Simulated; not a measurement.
# NaCl, r2SCANh: a self-consistent calculation at fixed positions

Program: an electronic-structure code (development build), plane waves with its own PAW datasets. The cell is strained, with displaced atoms. It was generated, and needn't be a real material.

## Input

Lengths are in Å, energies in eV and positions fractional. Keys for the starting density, mixing and convergence are left out.

```yaml
crystal:
  lattice:
    - [-0.00255, 2.770437, 2.774798]
    - [2.774472, -0.004912, 2.777159]
    - [2.771761, 2.770086, -0.0022]
  atoms:
    - { symbol: Na, position: [0.019296, 0.064904, 0.9966] }
    - { symbol: Cl, position: [0.481374, 0.531825, 0.49311] }
kpoints:
  mp_grid: { grid: [3, 3, 3], shift: [0, 0, 0] }
magnetization:
  spin_polarized: false
scf:
  occupations: { method: fermi_dirac, width: 0.0158 }
hamiltonian:
  pseudopotentials: { kind: paw }
  xc: r2scanh
basis:
  ecutwfc: 500
```

## Result

The hybrid ran on the mesh above. Its free energy and density were then corrected to a 6×6×6 mesh, by adding the change that an r2SCAN run showed between the two meshes.

- Free energy: -2576.1057 eV per cell, -1288.0528 eV per atom (its zero depends on the PAW datasets)
- Valence electrons: 16
- k-points at the start of the run: 14
- Spin: not polarised

Electrons near each atom are the smooth valence density's integral over a sphere (radii in Å: Na 1.40, Cl 1.28). The spheres may overlap, only waves up to 11 Å⁻¹ are summed, and the values aren't ionic charges.

| Atom | Electrons |
|---|---|
| Na 1 | 8.31 |
| Cl 2 | 6.29 |

Long-wave Fourier components of the smooth valence density, as its integral over the cell times exp(-iG·r), in electrons:

| h k l | d, Å | Re | Im |
|---|---|---|---|
| 0 1 0 | 3.208 | 2.44 | -1.94 |
| 1 0 0 | 3.204 | 2.91 | -1.29 |
| 0 0 1 | 3.204 | 2.93 | -0.02 |
| 1 1 1 | 3.200 | 2.07 | -3.19 |
| 1 1 0 | 2.777 | 8.71 | -3.51 |
| 0 1 1 | 2.774 | 9.09 | -2.92 |
| 1 0 1 | 2.773 | 9.52 | -0.14 |
| 0 1 -1 | 1.964 | 6.02 | -2.50 |
| 1 -1 0 | 1.963 | 6.26 | 1.88 |
| 1 2 1 | 1.963 | 4.44 | -4.47 |
| 1 0 -1 | 1.963 | 6.48 | -0.65 |
| 2 1 1 | 1.960 | 5.51 | -3.00 |
| 1 1 2 | 1.959 | 5.91 | -2.45 |
| 1 2 0 | 1.675 | 2.17 | -3.52 |

This state isn't known to be the ground state.
